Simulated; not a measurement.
# Br2Cu2H2, PBEsol: a self-consistent calculation at fixed positions

Program: an electronic-structure code (development build), plane waves with its own PAW datasets. The cell is a known structure type with other elements put in, at an estimated volume. It was generated, and needn't be a real material.

## Input

Lengths are in Å, energies in eV and positions fractional. Keys for the starting density, mixing and convergence are left out.

```yaml
crystal:
  lattice:
    - [4.00705063, 0.0, 0.0]
    - [0.0, 4.00705063, 0.0]
    - [0.0, 0.0, 6.60059904]
  atoms:
    - { symbol: Br, position: [0.25, 0.25, 0.6526] }
    - { symbol: Br, position: [0.75, 0.75, 0.3474] }
    - { symbol: Cu, position: [0.25, 0.25, 0.2091] }
    - { symbol: Cu, position: [0.75, 0.75, 0.7909] }
    - { symbol: H, position: [0.75, 0.25, 0.0] }
    - { symbol: H, position: [0.25, 0.75, 0.0] }
kpoints:
  mp_grid: { grid: [5, 5, 3], shift: [0.0, 0.0, 0.5] }
magnetization:
  spin_polarized: false
scf:
  occupations: { method: fermi_dirac, width: 0.0194 }
  lower_state_search: "off"
hamiltonian:
  pseudopotentials: { kind: paw }
  xc: pbesol
basis:
  ecutwfc: 420
```

## Result

- Free energy: -18677.2696 eV per cell, -3112.8783 eV per atom (its zero depends on the PAW datasets)
- Energy extrapolated to zero smearing: -18677.2695 eV per cell
- Valence electrons: 54
- k-points at the start of the run: 12
- Spin: not polarised

Electrons near each atom are the smooth valence density's integral over a sphere (radii in Å: Br 1.40, Cu 1.40, H 0.66). The spheres may overlap, only waves up to 11 Å⁻¹ are summed, and the values aren't ionic charges.

| Atom | Electrons |
|---|---|
| Br 1 | 5.90 |
| Br 2 | 5.90 |
| Cu 3 | 17.78 |
| Cu 4 | 17.78 |
| H 5 | 0.46 |
| H 6 | 0.46 |

Long-wave Fourier components of the smooth valence density, as its integral over the cell times exp(-iG·r), in electrons:

| h k l | d, Å | Re | Im |
|---|---|---|---|
| 0 0 1 | 6.601 | 4.11 | 0.00 |
| 0 1 1 | 3.425 | -23.8 | 0.00 |
| 0 1 -1 | 3.425 | 23.8 | 0.00 |
| 1 0 1 | 3.425 | -23.8 | 0.00 |
| 1 0 -1 | 3.425 | 23.8 | 0.00 |
| 0 0 2 | 3.300 | -27.2 | 0.00 |
| 1 1 0 | 2.833 | -32.2 | 0.00 |
| 1 -1 0 | 2.833 | 32.2 | 0.00 |
| 1 1 1 | 2.604 | -3.51 | 0.00 |
| 1 1 -1 | 2.604 | -3.51 | 0.00 |
| 1 -1 1 | 2.604 | 3.51 | 0.00 |
| 1 -1 -1 | 2.604 | 3.51 | 0.00 |
| 0 1 2 | 2.547 | -16.8 | 0.00 |
| 0 1 -2 | 2.547 | 16.8 | 0.00 |

This state isn't known to be the ground state.
